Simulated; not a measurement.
# Sn4Li4Sb4, PBE: a self-consistent calculation at fixed positions

Program: an electronic-structure code (development build), plane waves with its own PAW datasets. The cell is a known structure type with other elements put in, at an estimated volume. It was generated, and needn't be a real material.

## Input

Lengths are in Å, energies in eV and positions fractional. Keys for the starting density, mixing and convergence are left out.

```yaml
crystal:
  lattice:
    - [7.711679, 0.0, 0.0]
    - [0.0, 4.617555, 0.0]
    - [0.0, 0.0, 8.105815]
  atoms:
    - { symbol: Sn, position: [0.0034, 0.25, 0.2909] }
    - { symbol: Sn, position: [0.4966, 0.75, 0.7909] }
    - { symbol: Sn, position: [0.5034, 0.25, 0.2091] }
    - { symbol: Sn, position: [0.9966, 0.75, 0.7091] }
    - { symbol: Li, position: [0.339, 0.75, 0.4243] }
    - { symbol: Li, position: [0.161, 0.25, 0.9243] }
    - { symbol: Li, position: [0.839, 0.75, 0.0757] }
    - { symbol: Li, position: [0.661, 0.25, 0.5757] }
    - { symbol: Sb, position: [0.2752, 0.25, 0.5927] }
    - { symbol: Sb, position: [0.2248, 0.75, 0.0927] }
    - { symbol: Sb, position: [0.7752, 0.25, 0.9073] }
    - { symbol: Sb, position: [0.7248, 0.75, 0.4073] }
kpoints:
  mp_grid: { grid: [3, 4, 3], shift: [0.5, 0.0, 0.5] }
magnetization:
  spin_polarized: false
scf:
  occupations: { method: fermi_dirac }
  lower_state_search: "off"
hamiltonian:
  pseudopotentials: { kind: paw }
  xc: pbe
basis:
  ecutwfc: 420
```

## Result

- Free energy: -50856.3849 eV per cell, -4238.0321 eV per atom (its zero depends on the PAW datasets)
- Energy extrapolated to zero smearing: -50856.3416 eV per cell
- Valence electrons: 128
- k-points at the start of the run: 12
- Spin: not polarised

Electrons near each atom are the smooth valence density's integral over a sphere (radii in Å: Sn 1.40, Li 1.40, Sb 1.40). The spheres may overlap, only waves up to 11 Å⁻¹ are summed, and the values aren't ionic charges.

| Atom | Electrons |
|---|---|
| Sn 1 | 12.06 |
| Sn 2 | 12.06 |
| Sn 3 | 12.06 |
| Sn 4 | 12.06 |
| Li 5 | 2.74 |
| Li 6 | 2.74 |
| Li 7 | 2.74 |
| Li 8 | 2.74 |
| Sb 9 | 13.12 |
| Sb 10 | 13.12 |
| Sb 11 | 13.12 |
| Sb 12 | 13.12 |

Long-wave Fourier components of the smooth valence density, as its integral over the cell times exp(-iG·r), in electrons:

| h k l | d, Å | Re | Im |
|---|---|---|---|
| 1 0 1 | 5.587 | -0.48 | 0.00 |
| 1 0 -1 | 5.587 | -0.48 | 0.00 |
| 0 0 2 | 4.053 | -12.6 | 0.00 |
| 0 1 1 | 4.012 | -10.7 | 0.00 |
| 0 1 -1 | 4.012 | 10.7 | 0.00 |
| 2 0 0 | 3.856 | -5.26 | 0.00 |
| 1 0 2 | 3.588 | -31.0 | 0.00 |
| 1 0 -2 | 3.588 | 31.0 | 0.00 |
| 1 1 1 | 3.559 | 27.5 | 0.00 |
| 1 1 -1 | 3.559 | 27.5 | 0.00 |
| 1 -1 1 | 3.559 | -27.5 | 0.00 |
| 1 -1 -1 | 3.559 | -27.5 | 0.00 |
| 2 0 1 | 3.482 | -5.00 | 0.00 |
| 2 0 -1 | 3.482 | 5.00 | 0.00 |

This state isn't known to be the ground state.
